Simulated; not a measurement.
# In2Ba2Se2Pd, BLYP +U: a self-consistent calculation at fixed positions

Program: an electronic-structure code (development build), plane waves with its own PAW datasets. The cell is a known structure type with other elements put in, at an estimated volume. It was generated, and needn't be a real material.

## Input

Lengths are in Å, energies in eV and positions fractional. Keys for the starting density, mixing and convergence are left out.

```yaml
crystal:
  lattice:
    - [0.0, 4.826276, 0.0]
    - [4.826276, 0.0, 0.0]
    - [2.413138, 2.413138, -8.18752]
  atoms:
    - { symbol: In, position: [0.75, 0.25, 0.5] }
    - { symbol: In, position: [0.25, 0.75, 0.5] }
    - { symbol: Ba, position: [0.3652, 0.3652, 0.2696] }
    - { symbol: Ba, position: [0.6348, 0.6348, 0.7304] }
    - { symbol: Se, position: [0.5, 0.0, 0.0] }
    - { symbol: Se, position: [0.0, 0.5, 0.0] }
    - { symbol: Pd, position: [0.0, 0.0, 0.0] }
kpoints:
  mp_grid: { grid: [4, 4, 3], shift: [0.5, 0.5, 0.5] }
magnetization:
  spin_polarized: true
scf:
  occupations: { method: gaussian, width: 0.0112 }
hamiltonian:
  pseudopotentials: { kind: paw }
  xc: blyp
  hubbard:
    projectors: all-electron-ortho-atomic
    sites:
      - { species: Pd, l: d, u_eff: 3.04 }
      - { species: Se, l: p, u_eff: 0.0 }
    v: [{ species: [Pd, Se], l: [d, p], v: 0.73, r_cut: 2.896 }]
basis:
  ecutwfc: 420
```

## Result

- Free energy: -41113.0548 eV per cell, -5873.2935 eV per atom (its zero depends on the PAW datasets)
- Energy extrapolated to zero smearing: -41113.0545 eV per cell
- Valence electrons: 96
- k-points at the start of the run: 16
- Spin: collinear, with every site's spin moment under 0.01 μB

Electrons near each atom are the smooth valence density's integral over a sphere (radii in Å: In 1.40, Ba 1.40, Se 1.40, Pd 1.40). The spheres may overlap, only waves up to 11 Å⁻¹ are summed, and the values aren't ionic charges.

| Atom | Electrons |
|---|---|
| In 1 | 11.58 |
| In 2 | 11.58 |
| Ba 3 | 7.52 |
| Ba 4 | 7.52 |
| Se 5 | 15.23 |
| Se 6 | 15.23 |
| Pd 7 | 17.52 |

Long-wave Fourier components of the smooth valence density, as its integral over the cell times exp(-iG·r), in electrons:

| h k l | d, Å | Re | Im |
|---|---|---|---|
| 0 0 1 | 8.188 | 21.2 | 0.00 |
| 0 1 0 | 4.629 | 6.79 | 0.00 |
| 0 1 1 | 4.629 | 6.79 | 0.00 |
| 1 0 0 | 4.629 | 6.79 | 0.00 |
| 1 0 1 | 4.629 | 6.79 | 0.00 |
| 0 0 2 | 4.094 | 48.4 | 0.00 |
| 0 1 2 | 3.616 | 20.7 | 0.00 |
| 0 1 -1 | 3.616 | 20.7 | 0.00 |
| 1 0 2 | 3.616 | 20.7 | 0.00 |
| 1 0 -1 | 3.616 | 20.7 | 0.00 |
| 1 1 1 | 3.413 | -19.0 | 0.00 |
| 1 -1 0 | 3.413 | -19.0 | 0.00 |
| 1 1 0 | 3.150 | 4.33 | 0.00 |
| 1 1 2 | 3.150 | 4.32 | 0.00 |

This state isn't known to be the ground state.
